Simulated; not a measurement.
# YbP2Ni2, PBE: a self-consistent calculation at fixed positions

Program: an electronic-structure code (development build), plane waves with its own PAW datasets. The cell is a slab in vacuum. It was generated, and needn't be a real material.

## Input

Lengths are in Å, energies in eV and positions fractional. Keys for the starting density, mixing and convergence are left out.

```yaml
crystal:
  lattice:
    - [3.908393, 0.0, 0.0]
    - [0.064869, 3.867679, 0.0]
    - [0.0, 0.0, 16.766994]
  atoms:
    - { symbol: Yb, position: [0.475833, 0.439179, 0.244507] }
    - { symbol: P, position: [0.45121, 0.436101, 0.043169] }
    - { symbol: P, position: [0.964971, 0.908461, 0.17039] }
    - { symbol: Ni, position: [0.963739, 0.397469, 0.116847] }
    - { symbol: Ni, position: [0.464998, 0.877651, 0.10652] }
kpoints:
  mp_grid: { grid: [5, 5, 1], shift: [0.0, 0.5, 0.0] }
magnetization:
  spin_polarized: true
scf:
  occupations: { method: fermi_dirac }
hamiltonian:
  pseudopotentials: { kind: paw }
  xc: pbe
basis:
  ecutwfc: 420
```

## Result

- Free energy: -26987.3740 eV per cell, -5397.4748 eV per atom (its zero depends on the PAW datasets)
- Energy extrapolated to zero smearing: -26987.2577 eV per cell
- Valence electrons: 70
- k-points at the start of the run: 13
- Spin: collinear, with every site's spin moment under 0.01 μB

Electrons near each atom are the smooth valence density's integral over a sphere (radii in Å: Yb 1.40, P 1.39, Ni 1.38). The spheres may overlap, only waves up to 11 Å⁻¹ are summed, and the values aren't ionic charges.

| Atom | Electrons |
|---|---|
| Yb 1 | 22.05 |
| P 2 | 4.79 |
| P 3 | 5.18 |
| Ni 4 | 18.27 |
| Ni 5 | 18.29 |

Long-wave Fourier components of the smooth valence density, as its integral over the cell times exp(-iG·r), in electrons:

| h k l | d, Å | Re | Im |
|---|---|---|---|
| 0 0 1 | 16.767 | 35.0 | -52.1 |
| 0 0 2 | 8.383 | -15.3 | -41.6 |
| 0 0 3 | 5.589 | -20.2 | -9.64 |
| 0 0 4 | 4.192 | -9.57 | -7.04 |
| 1 0 0 | 3.908 | -18.3 | -2.91 |
| 0 1 0 | 3.868 | -18.6 | -5.00 |
| 1 0 1 | 3.806 | -4.71 | 15.2 |
| 1 0 -1 | 3.806 | -0.22 | -16.5 |
| 0 1 1 | 3.769 | -7.71 | 18.1 |
| 0 1 -1 | 3.769 | 3.07 | -16.1 |
| 1 0 2 | 3.542 | 12.7 | 1.64 |
| 1 0 -2 | 3.542 | 12.6 | 1.17 |
| 0 1 2 | 3.512 | 16.1 | 8.69 |
| 0 1 -2 | 3.512 | 13.6 | 4.46 |

This state isn't known to be the ground state.
